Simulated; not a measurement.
# Ge2Pt2Mn2, HSE06: a self-consistent calculation at fixed positions

Program: an electronic-structure code (development build), plane waves with its own PAW datasets. The cell is a known structure type with other elements put in, then strained and with its atoms displaced. It was generated, and needn't be a real material.

## Input

Lengths are in Å, energies in eV and positions fractional. Keys for the starting density, mixing and convergence are left out.

```yaml
crystal:
  lattice:
    - [4.450263, -0.000454, 0.060584]
    - [-2.225525, 3.802252, -0.030888]
    - [0.078054, -0.000887, 5.677991]
  atoms:
    - { symbol: Ge, position: [0.348438, 0.691616, 0.74676], spin: 0.0 }
    - { symbol: Ge, position: [0.65767, 0.3033, 0.25762], spin: 0.0 }
    - { symbol: Pt, position: [0.341572, 0.659336, 0.249082], spin: 0.0 }
    - { symbol: Pt, position: [0.667804, 0.331798, 0.757085], spin: 0.0 }
    - { symbol: Mn, position: [0.006016, 0.995563, 0.001574], spin: 4.5 }
    - { symbol: Mn, position: [0.024531, 0.00936, 0.487619], spin: 4.5 }
kpoints:
  mp_grid: { grid: [3, 3, 2], shift: [0, 0, 0] }
magnetization:
  spin_polarized: true
scf:
  occupations: { method: fermi_dirac }
hamiltonian:
  pseudopotentials: { kind: paw }
  xc: hse06
basis:
  ecutwfc: 420
```

## Result

The hybrid ran on the mesh above. Its free energy and density were then corrected to a 5×5×3 mesh, by adding the change that a PBE run showed between the two meshes.

- Free energy: -41441.1624 eV per cell, -6906.8604 eV per atom (its zero depends on the PAW datasets)
- Valence electrons: 94
- k-points at the start of the run: 10
- Spin: collinear
- Total spin moment of the cell: about 9.3 μB

Electrons near each atom are the smooth valence density's integral over a sphere (radii in Å: Ge 1.40, Pt 1.40, Mn 1.40). The spheres may overlap, only waves up to 11 Å⁻¹ are summed, and the values aren't ionic charges. The spin moments are the program's own, from other spheres that don't overlap.

| Atom | Electrons | Spin moment, μB |
|---|---|---|
| Ge 1 | 13.09 | -0.03 |
| Ge 2 | 13.12 | -0.02 |
| Pt 3 | 17.16 | 0.19 |
| Pt 4 | 17.14 | 0.17 |
| Mn 5 | 13.99 | 4.32 |
| Mn 6 | 13.99 | 4.31 |

Long-wave Fourier components of the smooth valence density, as its integral over the cell times exp(-iG·r), in electrons:

| h k l | d, Å | Re | Im |
|---|---|---|---|
| 0 0 1 | 5.676 | -0.02 | -1.17 |
| 1 -1 0 | 3.840 | -1.54 | -0.75 |
| 1 0 0 | 3.840 | -2.69 | -1.61 |
| 0 1 0 | 3.802 | 2.35 | -0.87 |
| 1 -1 1 | 3.216 | 4.29 | -1.41 |
| 1 0 1 | 3.216 | -3.14 | 0.73 |
| 0 1 -1 | 3.159 | -0.90 | 1.48 |
| 0 1 1 | 3.159 | 0.89 | 0.11 |
| 1 0 -1 | 3.146 | 3.46 | 2.06 |
| 1 -1 -1 | 3.146 | -3.75 | 1.67 |
| 0 0 2 | 2.838 | -19.4 | 2.68 |
| 1 -1 2 | 2.309 | 35.5 | -1.63 |
| 1 0 2 | 2.308 | 33.0 | -1.39 |
| 0 1 -2 | 2.275 | 28.6 | -0.72 |

This state isn't known to be the ground state.
